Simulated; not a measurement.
# Li8Zn4Si4, PBE: a self-consistent calculation at fixed positions

Program: an electronic-structure code (development build), plane waves with its own PAW datasets. The cell is a slab in vacuum. It was generated, and needn't be a real material.

## Input

Lengths are in Å, energies in eV and positions fractional. Keys for the starting density, mixing and convergence are left out.

```yaml
crystal:
  lattice:
    - [4.153927, 0.0, 0.0]
    - [-2.539013, 17.001999, 0.0]
    - [0.0, 0.0, 13.269616]
  atoms:
    - { symbol: Li, position: [0.352871, 0.033188, 0.010537] }
    - { symbol: Li, position: [0.794291, 0.939868, 0.075685] }
    - { symbol: Zn, position: [0.023267, 0.376279, 0.007228] }
    - { symbol: Zn, position: [0.142991, 0.603992, 0.075744] }
    - { symbol: Li, position: [0.575472, 0.526628, 0.157667] }
    - { symbol: Li, position: [0.128167, 0.427752, 0.207079] }
    - { symbol: Zn, position: [0.424099, 0.10077, 0.210636] }
    - { symbol: Zn, position: [0.226662, 0.846723, 0.152261] }
    - { symbol: Si, position: [0.813726, 0.837358, 0.250982] }
    - { symbol: Si, position: [0.938355, 0.102241, 0.121244] }
    - { symbol: Li, position: [0.661121, 0.681957, 0.203621] }
    - { symbol: Li, position: [0.996056, 0.262164, 0.18033] }
    - { symbol: Li, position: [0.422107, 0.202452, 0.053225] }
    - { symbol: Li, position: [0.705909, 0.789384, 0.026451] }
    - { symbol: Si, position: [0.496, 0.362374, 0.104479] }
    - { symbol: Si, position: [0.685337, 0.631909, 0.000122] }
kpoints:
  mp_grid: { grid: [5, 1, 1], shift: [0.0, 0.0, 0.0] }
magnetization:
  spin_polarized: false
scf:
  occupations: { method: fermi_dirac }
  lower_state_search: "off"
hamiltonian:
  pseudopotentials: { kind: paw }
  xc: pbe
basis:
  ecutwfc: 420
```

## Result

- Free energy: -17450.5983 eV per cell, -1090.6624 eV per atom (its zero depends on the PAW datasets)
- Energy extrapolated to zero smearing: -17450.4435 eV per cell
- Valence electrons: 88
- k-points at the start of the run: 3
- Spin: not polarised

Electrons near each atom are the smooth valence density's integral over a sphere (radii in Å: Li 1.40, Zn 1.40, Si 1.40). The spheres may overlap, only waves up to 11 Å⁻¹ are summed, and the values aren't ionic charges.

| Atom | Electrons |
|---|---|
| Li 1 | 2.46 |
| Li 2 | 2.57 |
| Zn 3 | 11.06 |
| Zn 4 | 11.31 |
| Li 5 | 2.65 |
| Li 6 | 2.58 |
| Zn 7 | 11.16 |
| Zn 8 | 11.30 |
| Si 9 | 3.07 |
| Si 10 | 3.23 |
| Li 11 | 2.48 |
| Li 12 | 2.51 |
| Li 13 | 2.57 |
| Li 14 | 2.48 |
| Si 15 | 3.19 |
| Si 16 | 3.11 |

Long-wave Fourier components of the smooth valence density, as the integral over the cell of the density times exp(-iG·r), in electrons:

| h k l | d, Å | Re | Im |
|---|---|---|---|
| 0 1 0 | 17.002 | -1.33 | 2.08 |
| 0 0 1 | 13.270 | 56.7 | -49.1 |
| 0 1 1 | 10.461 | -5.83 | -7.50 |
| 0 1 -1 | 10.461 | -11.8 | 8.98 |
| 0 2 0 | 8.501 | 0.74 | 0.06 |
| 0 2 1 | 7.158 | -1.89 | 2.14 |
| 0 2 -1 | 7.158 | 4.49 | 1.78 |
| 0 0 2 | 6.635 | 6.49 | -44.3 |
| 0 1 2 | 6.181 | -12.8 | -2.73 |
| 0 1 -2 | 6.181 | -22.6 | 0.27 |
| 0 3 0 | 5.667 | -1.81 | -6.48 |
| 0 2 2 | 5.230 | -1.13 | 4.83 |
| 0 2 -2 | 5.230 | 3.97 | 6.04 |
| 0 3 1 | 5.212 | 1.88 | 11.0 |

This state isn't known to be the ground state.
